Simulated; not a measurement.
# F6TiAg, PBE: a self-consistent calculation at fixed positions

Program: an electronic-structure code (development build), plane waves with its own PAW datasets. The cell is strained, with displaced atoms. It was generated, and needn't be a real material.

## Input

Lengths are in Å, energies in eV and positions fractional. Keys for the starting density, mixing and convergence are left out.

```yaml
crystal:
  lattice:
    - [5.095233, -0.052187, -0.005285]
    - [-2.475244, 4.515284, 0.01623]
    - [-0.098824, -2.95051, 4.781936]
  atoms:
    - { symbol: F, position: [0.536828, 0.419201, 0.731627] }
    - { symbol: F, position: [0.374974, 0.509556, 0.278486] }
    - { symbol: Ti, position: [0.522126, 0.989926, 0.495798], spin: 1.0 }
    - { symbol: F, position: [0.299071, 0.894303, 0.759623] }
    - { symbol: F, position: [0.725795, 0.098725, 0.27218] }
    - { symbol: F, position: [0.86944, 0.127209, 0.68964] }
    - { symbol: F, position: [0.140873, 0.876697, 0.281549] }
    - { symbol: Ag, position: [0.021617, 0.013025, 0.001358] }
kpoints:
  mp_grid: { grid: [4, 5, 4], shift: [0.5, 0.5, 0.5] }
magnetization:
  spin_polarized: true
scf:
  occupations: { method: fermi_dirac }
hamiltonian:
  pseudopotentials: { kind: paw }
  xc: pbe
basis:
  ecutwfc: 420
```

## Result

- Free energy: -14942.8509 eV per cell, -1867.8564 eV per atom (its zero depends on the PAW datasets)
- Energy extrapolated to zero smearing: -14942.7951 eV per cell
- Valence electrons: 73
- k-points at the start of the run: 40
- Spin: collinear
- Total spin moment of the cell: about 1.0 μB

Electrons near each atom are the smooth valence density's integral over a sphere (radii in Å: F 0.96, Ti 1.40, Ag 1.40). The spheres may overlap, only waves up to 11 Å⁻¹ are summed, and the values aren't ionic charges. The spin moments are the program's own, from other spheres that don't overlap.

| Atom | Electrons | Spin moment, μB |
|---|---|---|
| F 1 | 6.66 | 0.07 |
| F 2 | 6.74 | 0.07 |
| Ti 3 | 12.83 | 0.00 |
| F 4 | 6.70 | 0.10 |
| F 5 | 6.76 | 0.04 |
| F 6 | 6.78 | 0.02 |
| F 7 | 6.71 | 0.07 |
| Ag 8 | 17.91 | 0.52 |

Long-wave Fourier components of the smooth valence density, as the integral over the cell of the density times exp(-iG·r), in electrons:

| h k l | d, Å | Re | Im |
|---|---|---|---|
| 0 0 1 | 4.791 | 0.47 | -0.58 |
| 0 1 -1 | 4.271 | 0.69 | 0.18 |
| 1 -1 0 | 4.244 | 4.84 | 2.26 |
| 1 0 0 | 4.239 | 1.08 | -3.92 |
| 0 1 0 | 3.828 | 29.4 | -3.08 |
| 1 0 -1 | 3.786 | 24.0 | -1.89 |
| 1 -1 1 | 3.738 | 26.1 | -4.54 |
| 1 -1 -1 | 2.810 | 13.8 | -3.94 |
| 0 1 -2 | 2.789 | 17.8 | 0.66 |
| 1 0 1 | 2.788 | 15.4 | -5.76 |
| 1 1 -1 | 2.587 | 2.66 | -4.95 |
| 1 -2 1 | 2.574 | 6.26 | -0.20 |
| 2 -1 0 | 2.547 | 1.96 | -3.80 |
| 0 1 1 | 2.434 | 7.09 | 0.13 |

This state isn't known to be the ground state.
